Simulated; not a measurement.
# I2C2O4H4Cl, a composed functional: a self-consistent calculation at fixed positions

Program: an electronic-structure code (development build), plane waves with its own PAW datasets. The cell is a crystal's, with a point defect. It was generated, and needn't be a real material.

## Input

Lengths are in Å, energies in eV and positions fractional. Keys for the starting density, mixing and convergence are left out.

```yaml
crystal:
  lattice:
    - [3.290671, 3.495383, 0.043293]
    - [3.281141, -3.486305, 0.048631]
    - [-0.097518, 0.005394, -6.974013]
  atoms:
    - { symbol: I, position: [0.533135, 0.453747, 0.737534] }
    - { symbol: I, position: [0.446985, 0.512494, 0.248817] }
    - { symbol: C, position: [0.026519, 0.97756, 0.031195] }
    - { symbol: C, position: [0.019762, 0.002131, 0.493859] }
    - { symbol: O, position: [0.695077, 0.303588, 0.944577] }
    - { symbol: O, position: [0.30968, 0.661619, 0.430924] }
    - { symbol: O, position: [0.311136, 0.679452, 0.053941] }
    - { symbol: O, position: [0.678135, 0.330113, 0.563839] }
    - { symbol: H, position: [0.231446, 0.202614, 0.764004] }
    - { symbol: H, position: [0.778241, 0.822285, 0.249866] }
    - { symbol: H, position: [0.179201, 0.262306, 0.264103] }
    - { symbol: H, position: [0.834981, 0.744731, 0.755389] }
    - { symbol: Cl, position: [0.385924, 0.979247, 0.408475] }
kpoints:
  mp_grid: { grid: [4, 4, 3], shift: [0.5, 0.0, 0.0] }
magnetization:
  spin_polarized: false
scf:
  occupations: { method: fermi_dirac, width: 0.0581 }
  lower_state_search: "off"
hamiltonian:
  pseudopotentials: { kind: paw }
  xc: { exchange: slater, correlation: lda }
basis:
  ecutwfc: 420
```

## Result

- Free energy: -18489.8890 eV per cell, -1422.2992 eV per atom (its zero depends on the PAW datasets)
- Energy extrapolated to zero smearing: -18489.8663 eV per cell
- Valence electrons: 77
- k-points at the start of the run: 24
- Spin: not polarised

Electrons near each atom are the smooth valence density's integral over a sphere (radii in Å: I 1.40, C 1.06, O 0.95, H 0.66, Cl 1.28). The spheres may overlap, only waves up to 11 Å⁻¹ are summed, and the values aren't ionic charges.

| Atom | Electrons |
|---|---|
| I 1 | 16.87 |
| I 2 | 16.83 |
| C 3 | 2.89 |
| C 4 | 3.22 |
| O 5 | 5.67 |
| O 6 | 6.27 |
| O 7 | 5.77 |
| O 8 | 6.14 |
| H 9 | 0.57 |
| H 10 | 0.51 |
| H 11 | 0.65 |
| H 12 | 0.54 |
| Cl 13 | 7.21 |

Long-wave Fourier components of the smooth valence density, as its integral over the cell times exp(-iG·r), in electrons:

| h k l | d, Å | Re | Im |
|---|---|---|---|
| 0 0 1 | 6.972 | -5.70 | -4.20 |
| 1 0 0 | 4.791 | -30.1 | -5.75 |
| 0 1 0 | 4.778 | -23.4 | -2.28 |
| 1 0 -1 | 3.985 | 18.6 | 1.35 |
| 0 1 -1 | 3.981 | -13.3 | 2.70 |
| 1 0 1 | 3.914 | -11.0 | 3.03 |
| 0 1 1 | 3.902 | 9.09 | -1.97 |
| 1 -1 0 | 3.491 | 11.5 | -3.70 |
| 0 0 2 | 3.486 | -4.47 | 1.54 |
| 1 1 0 | 3.285 | 39.0 | 1.46 |
| 1 -1 1 | 3.123 | 14.0 | 2.80 |
| 1 -1 -1 | 3.119 | -13.4 | 1.67 |
| 1 1 -1 | 3.004 | 0.41 | 1.06 |
| 1 1 1 | 2.940 | 2.06 | 2.93 |

This state isn't known to be the ground state.
